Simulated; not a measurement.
# Al2, r2SCAN0: a self-consistent calculation at fixed positions

Program: an electronic-structure code (development build), plane waves with its own PAW datasets. The cell is a known structure type with other elements put in, then strained and with its atoms displaced. It was generated, and needn't be a real material.

## Input

Lengths are in Å, energies in eV and positions fractional. Keys for the starting density, mixing and convergence are left out.

```yaml
crystal:
  lattice:
    - [1.337875, 2.456538, -0.025153]
    - [-1.267064, 2.415656, 0.02943]
    - [-0.085591, 0.003872, 4.563148]
  atoms:
    - { symbol: Al, position: [0.3594, 0.296073, 0.239563] }
    - { symbol: Al, position: [0.665341, 0.695087, 0.742926] }
kpoints:
  mp_grid: { grid: [5, 5, 3], shift: [0, 0, 0] }
magnetization:
  spin_polarized: false
scf:
  occupations: { method: fermi_dirac, width: 0.0875 }
hamiltonian:
  pseudopotentials: { kind: paw }
  xc: r2scan0
basis:
  ecutwfc: 500
```

## Result

The hybrid ran on the mesh above. Its free energy and density were then corrected to a 8×8×4 mesh, by adding the change that an r2SCAN run showed between the two meshes.

- Free energy: -1080.1389 eV per cell, -540.0695 eV per atom (its zero depends on the PAW datasets)
- Valence electrons: 6
- k-points at the start of the run: 38
- Spin: not polarised

Electrons near each atom are the smooth valence density's integral over a sphere (radii in Å: Al 1.40). The spheres may overlap, only waves up to 11 Å⁻¹ are summed, and the values aren't ionic charges.

| Atom | Electrons |
|---|---|
| Al 1 | 2.39 |
| Al 2 | 2.39 |

Long-wave Fourier components of the smooth valence density, as its integral over the cell times exp(-iG·r), in electrons:

| h k l | d, Å | Re | Im |
|---|---|---|---|
| 0 0 1 | 4.560 | 0.03 | 0.00 |
| 1 1 0 | 2.435 | -0.10 | 0.01 |
| 0 0 2 | 2.280 | 0.06 | 0.01 |
| 0 1 0 | 2.267 | 0.06 | 0.00 |
| 1 1 1 | 2.151 | -0.16 | 0.00 |
| 1 1 -1 | 2.146 | 0.17 | -0.02 |
| 1 0 -1 | 2.100 | -0.21 | 0.03 |
| 0 1 1 | 2.060 | 0.29 | 0.02 |
| 1 0 1 | 2.043 | 0.26 | -0.01 |
| 0 1 -1 | 2.002 | -0.33 | 0.01 |
| 1 1 2 | 1.667 | -0.17 | -0.01 |
| 1 1 -2 | 1.662 | -0.16 | 0.03 |
| 1 0 -2 | 1.657 | -0.17 | 0.03 |
| 0 1 2 | 1.637 | -0.07 | -0.01 |

This state isn't known to be the ground state.
